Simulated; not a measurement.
# Se2ZrCs, r2SCAN0: a self-consistent calculation at fixed positions

Program: an electronic-structure code (development build), plane waves with its own PAW datasets. The cell is a known structure type with other elements put in, then strained and with its atoms displaced. It was generated, and needn't be a real material.

## Input

Lengths are in Å, energies in eV and positions fractional. Keys for the starting density, mixing and convergence are left out.

```yaml
crystal:
  lattice:
    - [2.053402, 3.521857, 0.105726]
    - [-2.235558, 3.627024, 0.117154]
    - [-2.195379, 1.475339, 7.520537]
  atoms:
    - { symbol: Se, position: [0.303111, 0.474819, 0.730387] }
    - { symbol: Se, position: [0.778887, 0.465578, 0.318841] }
    - { symbol: Zr, position: [0.511306, 0.967033, 0.511742] }
    - { symbol: Cs, position: [0.997785, 0.959171, 0.008226] }
kpoints:
  mp_grid: { grid: [3, 3, 2], shift: [0, 0, 0] }
magnetization:
  spin_polarized: false
scf:
  occupations: { method: gaussian, width: 0.0164 }
hamiltonian:
  pseudopotentials: { kind: paw }
  xc: r2scan0
basis:
  ecutwfc: 500
```

## Result

The hybrid ran on the mesh above. Its free energy and density were then corrected to a 5×5×3 mesh, by adding the change that an r2SCAN run showed between the two meshes.

- Free energy: -20840.4799 eV per cell, -5210.1200 eV per atom (its zero depends on the PAW datasets)
- Valence electrons: 53
- k-points at the start of the run: 10
- Spin: not polarised

Electrons near each atom are the smooth valence density's integral over a sphere (radii in Å: Se 1.40, Zr 1.40, Cs 1.40). The spheres may overlap, only waves up to 11 Å⁻¹ are summed, and the values aren't ionic charges.

| Atom | Electrons |
|---|---|
| Se 1 | 15.14 |
| Se 2 | 15.16 |
| Zr 3 | 9.66 |
| Cs 4 | 6.76 |

Long-wave Fourier components of the smooth valence density, as its integral over the cell times exp(-iG·r), in electrons:

| h k l | d, Å | Re | Im |
|---|---|---|---|
| 0 0 1 | 7.467 | -11.1 | 1.67 |
| 0 0 2 | 3.733 | -8.77 | 4.91 |
| 0 1 1 | 3.726 | 3.21 | 0.11 |
| 1 0 0 | 3.565 | -4.60 | 0.99 |
| 0 1 0 | 3.524 | -13.2 | -2.06 |
| 1 1 0 | 3.488 | -0.38 | -0.06 |
| 1 1 1 | 3.460 | -12.4 | 6.51 |
| 1 0 -1 | 3.395 | -11.7 | 2.54 |
| 0 1 2 | 3.172 | 28.9 | -1.51 |
| 1 0 1 | 3.065 | 28.9 | -9.68 |
| 1 1 -1 | 2.927 | 28.0 | 3.75 |
| 1 1 2 | 2.878 | 5.74 | -2.96 |
| 0 1 -1 | 2.830 | 3.32 | 1.43 |
| 1 0 -2 | 2.765 | 9.37 | 0.50 |

This state isn't known to be the ground state.
